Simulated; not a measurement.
# V2O2, B3LYP: a self-consistent calculation at fixed positions

Program: an electronic-structure code (development build), plane waves with its own PAW datasets. The cell is strained, with displaced atoms. It was generated, and needn't be a real material.

## Input

Lengths are in Å, energies in eV and positions fractional. Keys for the starting density, mixing and convergence are left out.

```yaml
crystal:
  lattice:
    - [-2.017075, 0.000334, 2.037228]
    - [2.040622, 0.003363, 2.060775]
    - [0.00303, 4.059245, 0.003697]
  atoms:
    - { symbol: V, position: [0.03977, 0.04483, 0.001155], spin: 2.0 }
    - { symbol: V, position: [0.474462, 0.470659, 0.52426], spin: 2.0 }
    - { symbol: O, position: [0.015085, 0.938246, 0.490659], spin: 0.0 }
    - { symbol: O, position: [0.466318, 0.537278, 0.022181], spin: 0.0 }
kpoints:
  mp_grid: { grid: [6, 6, 5], shift: [0, 0, 0] }
magnetization:
  spin_polarized: true
scf:
  occupations: { method: fermi_dirac }
hamiltonian:
  pseudopotentials: { kind: paw }
  xc: b3lyp
basis:
  ecutwfc: 420
```

## Result

- Free energy: -6976.0778 eV per cell, -1744.0195 eV per atom (its zero depends on the PAW datasets)
- Energy extrapolated to zero smearing: -6976.0778 eV per cell
- Valence electrons: 38
- k-points at the start of the run: 92
- Spin: collinear
- Total spin moment of the cell: about 0.0 μB

Electrons near each atom are the smooth valence density's integral over a sphere (radii in Å: V 1.40, O 0.95). The spheres may overlap, only waves up to 11 Å⁻¹ are summed, and the values aren't ionic charges. The spin moments are the program's own, from other spheres that don't overlap.

| Atom | Electrons | Spin moment, μB |
|---|---|---|
| V 1 | 13.28 | -1.83 |
| V 2 | 13.21 | 1.83 |
| O 3 | 5.96 | 0.05 |
| O 4 | 5.99 | -0.05 |

Long-wave Fourier components of the smooth valence density, as its integral over the cell times exp(-iG·r), in electrons:

| h k l | d, Å | Re | Im |
|---|---|---|---|
| 0 0 1 | 4.059 | 0.07 | 0.45 |
| 0 1 0 | 2.900 | -0.39 | -1.14 |
| 1 0 0 | 2.867 | -0.08 | -4.72 |
| 0 1 1 | 2.362 | 6.84 | -2.04 |
| 0 1 -1 | 2.357 | 5.99 | -0.46 |
| 1 0 1 | 2.342 | 6.19 | -1.86 |
| 1 0 -1 | 2.341 | 6.11 | -0.25 |
| 1 1 0 | 2.049 | 17.1 | -0.16 |
| 0 0 2 | 2.030 | 17.7 | -2.36 |
| 1 -1 0 | 2.029 | 17.5 | -0.06 |
| 1 1 1 | 1.830 | -0.50 | -5.07 |
| 1 1 -1 | 1.828 | -0.01 | -5.39 |
| 1 -1 -1 | 1.816 | -0.02 | 2.45 |
| 1 -1 1 | 1.814 | 0.20 | 2.95 |

This state isn't known to be the ground state. A hybrid can settle in a wrong state on a partly filled d or f shell, so these values are doubtful.
